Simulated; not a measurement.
# Pt4Ge8, PBE: a self-consistent calculation at fixed positions

Program: an electronic-structure code (development build), plane waves with its own PAW datasets. The cell is strained, with displaced atoms. It was generated, and needn't be a real material.

## Input

Lengths are in Å, energies in eV and positions fractional. Keys for the starting density, mixing and convergence are left out.

```yaml
crystal:
  lattice:
    - [6.280984, 0.046861, -0.020459]
    - [0.03408, 5.920549, 3.026299]
    - [-0.019241, 0.050309, 5.952826]
  atoms:
    - { symbol: Pt, position: [0.015378, 0.018601, 0.009593] }
    - { symbol: Pt, position: [0.994371, 0.041848, 0.493047] }
    - { symbol: Pt, position: [0.470799, 0.494385, 0.992196] }
    - { symbol: Pt, position: [0.490118, 0.484541, 0.521677] }
    - { symbol: Ge, position: [0.594982, 0.16761, 0.405298] }
    - { symbol: Ge, position: [0.619612, 0.147335, 0.90775] }
    - { symbol: Ge, position: [0.359933, 0.820845, 0.055168] }
    - { symbol: Ge, position: [0.351334, 0.799406, 0.582051] }
    - { symbol: Ge, position: [0.104569, 0.363911, 0.100734] }
    - { symbol: Ge, position: [0.152859, 0.264929, 0.625048] }
    - { symbol: Ge, position: [0.854599, 0.679173, 0.401892] }
    - { symbol: Ge, position: [0.885466, 0.660118, 0.920467] }
kpoints:
  mp_grid: { grid: [3, 3, 4], shift: [0.0, 0.5, 0.0] }
magnetization:
  spin_polarized: false
scf:
  occupations: { method: fermi_dirac }
  lower_state_search: "off"
hamiltonian:
  pseudopotentials: { kind: paw }
  xc: pbe
basis:
  ecutwfc: 420
```

## Result

- Free energy: -84453.6786 eV per cell, -7037.8066 eV per atom (its zero depends on the PAW datasets)
- Energy extrapolated to zero smearing: -84453.6082 eV per cell
- Valence electrons: 184
- k-points at the start of the run: 19
- Spin: not polarised

Electrons near each atom are the smooth valence density's integral over a sphere (radii in Å: Pt 1.40, Ge 1.40). The spheres may overlap, only waves up to 11 Å⁻¹ are summed, and the values aren't ionic charges.

| Atom | Electrons |
|---|---|
| Pt 1 | 17.22 |
| Pt 2 | 17.24 |
| Pt 3 | 17.20 |
| Pt 4 | 17.20 |
| Ge 5 | 12.94 |
| Ge 6 | 12.94 |
| Ge 7 | 13.04 |
| Ge 8 | 13.02 |
| Ge 9 | 13.28 |
| Ge 10 | 13.47 |
| Ge 11 | 12.75 |
| Ge 12 | 12.98 |

Long-wave Fourier components of the smooth valence density, as its integral over the cell times exp(-iG·r), in electrons:

| h k l | d, Å | Re | Im |
|---|---|---|---|
| 1 0 0 | 6.280 | -0.55 | -8.76 |
| 0 1 0 | 5.894 | 0.88 | -5.72 |
| 0 1 1 | 5.350 | -2.12 | 5.33 |
| 0 0 1 | 5.277 | 3.04 | 3.13 |
| 1 1 0 | 4.330 | 25.0 | -0.08 |
| 1 -1 0 | 4.266 | 26.4 | 2.74 |
| 1 1 1 | 4.074 | -0.63 | 6.05 |
| 1 -1 -1 | 4.071 | -9.01 | -0.55 |
| 1 0 -1 | 4.066 | -0.63 | 2.32 |
| 1 0 1 | 4.015 | 9.27 | -6.89 |
| 0 2 1 | 3.305 | 15.8 | 4.12 |
| 0 1 -1 | 3.254 | -4.91 | 3.76 |
| 2 0 0 | 3.140 | 41.5 | 4.66 |
| 0 1 2 | 2.976 | -0.77 | 9.56 |

This state isn't known to be the ground state.
